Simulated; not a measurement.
# Na4Te2, r2SCAN: a self-consistent calculation at fixed positions

Program: an electronic-structure code (development build), plane waves with its own PAW datasets. The cell is strained, with displaced atoms. It was generated, and needn't be a real material.

## Input

Lengths are in Å, energies in eV and positions fractional. Keys for the starting density, mixing and convergence are left out.

```yaml
crystal:
  lattice:
    - [-3.626491, 7.292403, 3.650251]
    - [3.646668, 0.006233, 3.657961]
    - [3.653245, 3.65975, -0.000343]
  atoms:
    - { symbol: Na, position: [0.137243, 0.364457, 0.282203] }
    - { symbol: Na, position: [0.629139, 0.912873, 0.26933] }
    - { symbol: Na, position: [0.376643, 0.074828, 0.788029] }
    - { symbol: Na, position: [0.877089, 0.656171, 0.731487] }
    - { symbol: Te, position: [0.994618, 0.005721, 0.020035] }
    - { symbol: Te, position: [0.492754, 0.504702, 0.998661] }
kpoints:
  mp_grid: { grid: [2, 4, 4], shift: [0.0, 0.5, 0.5] }
magnetization:
  spin_polarized: false
scf:
  occupations: { method: fermi_dirac, width: 0.0776 }
  lower_state_search: "off"
hamiltonian:
  pseudopotentials: { kind: paw }
  xc: r2scan
basis:
  ecutwfc: 500
```

## Result

- Free energy: -19950.6965 eV per cell, -3325.1161 eV per atom (its zero depends on the PAW datasets)
- Energy extrapolated to zero smearing: -19950.6965 eV per cell
- Valence electrons: 68
- k-points at the start of the run: 16
- Spin: not polarised

Electrons near each atom are the smooth valence density's integral over a sphere (radii in Å: Na 1.40, Te 1.40). The spheres may overlap, only waves up to 11 Å⁻¹ are summed, and the values aren't ionic charges.

| Atom | Electrons |
|---|---|
| Na 1 | 8.24 |
| Na 2 | 8.24 |
| Na 3 | 8.25 |
| Na 4 | 8.23 |
| Te 5 | 14.20 |
| Te 6 | 14.22 |

Long-wave Fourier components of the smooth valence density, as its integral over the cell times exp(-iG·r), in electrons:

| h k l | d, Å | Re | Im |
|---|---|---|---|
| 1 0 0 | 8.412 | -0.29 | -0.48 |
| 1 0 1 | 4.410 | -2.56 | -2.72 |
| 0 1 0 | 4.409 | 3.95 | 1.03 |
| 0 1 1 | 4.404 | -2.42 | -1.77 |
| 0 0 1 | 4.222 | 22.6 | -1.47 |
| 1 1 1 | 4.222 | 28.3 | -1.91 |
| 1 -1 0 | 4.212 | 22.6 | 2.04 |
| 2 0 0 | 4.206 | 22.9 | 2.03 |
| 1 1 0 | 3.656 | -5.69 | 1.43 |
| 2 0 1 | 3.651 | -5.69 | 5.36 |
| 1 -1 -1 | 3.645 | -6.24 | 0.27 |
| 2 1 1 | 3.354 | -1.20 | -1.70 |
| 1 0 -1 | 3.352 | -1.97 | -0.44 |
| 2 -1 0 | 3.342 | 4.63 | 0.04 |

This state isn't known to be the ground state.
